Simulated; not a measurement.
# GaMn3N, r2SCAN: a self-consistent calculation at fixed positions

Program: an electronic-structure code (development build), plane waves with its own PAW datasets. The cell matches entry 1009074 of the Crystallography Open Database, at 1.023 times its volume per atom.

## Input

Lengths are in Å, energies in eV and positions fractional. Keys for the starting density, mixing and convergence are left out.

```yaml
crystal:
  lattice:
    - [3.927757, 0.0, 0.0]
    - [0.0, 3.927757, 0.0]
    - [0.0, 0.0, 3.927757]
  atoms:
    - { symbol: Ga, position: [0.0, 0.0, 0.0] }
    - { symbol: Mn, position: [0.0, 0.5, 0.5] }
    - { symbol: Mn, position: [0.5, 0.0, 0.5] }
    - { symbol: Mn, position: [0.5, 0.5, 0.0] }
    - { symbol: "N", position: [0.5, 0.5, 0.5] }
kpoints:
  mp_grid: { grid: [5, 5, 5], shift: [0.0, 0.0, 0.0] }
magnetization:
  spin_polarized: false
scf:
  occupations: { method: methfessel_paxton, width: 0.1082 }
  lower_state_search: "off"
hamiltonian:
  pseudopotentials: { kind: paw }
  xc: r2scan
basis:
  ecutwfc: 500
```

## Result

- Free energy: -15885.8952 eV per cell, -3177.1790 eV per atom (its zero depends on the PAW datasets)
- Energy extrapolated to zero smearing: -15885.8959 eV per cell
- Valence electrons: 63
- k-points at the start of the run: 10
- Spin: not polarised

Electrons near each atom are the smooth valence density's integral over a sphere (radii in Å: Ga 1.40, Mn 1.40, N 1.02). The spheres may overlap, only waves up to 11 Å⁻¹ are summed, and the values aren't ionic charges.

| Atom | Electrons |
|---|---|
| Ga 1 | 12.08 |
| Mn 2 | 14.89 |
| Mn 3 | 14.89 |
| Mn 4 | 14.89 |
| N 5 | 5.15 |

Long-wave Fourier components of the smooth valence density, as its integral over the cell times exp(-iG·r), in electrons:

| h k l | d, Å | Re | Im |
|---|---|---|---|
| 0 0 1 | 3.928 | -5.51 | 0.00 |
| 0 1 0 | 3.928 | -5.51 | 0.00 |
| 1 0 0 | 3.928 | -5.51 | 0.00 |
| 0 1 1 | 2.777 | 1.86 | 0.00 |
| 0 1 -1 | 2.777 | 1.86 | 0.00 |
| 1 0 1 | 2.777 | 1.86 | 0.00 |
| 1 0 -1 | 2.777 | 1.86 | 0.00 |
| 1 1 0 | 2.777 | 1.86 | 0.00 |
| 1 -1 0 | 2.777 | 1.86 | 0.00 |
| 1 1 1 | 2.268 | 30.3 | 0.00 |
| 1 1 -1 | 2.268 | 30.3 | 0.00 |
| 1 -1 1 | 2.268 | 30.3 | 0.00 |
| 1 -1 -1 | 2.268 | 30.3 | 0.00 |
| 0 0 2 | 1.964 | 30.9 | 0.00 |

This state isn't known to be the ground state.
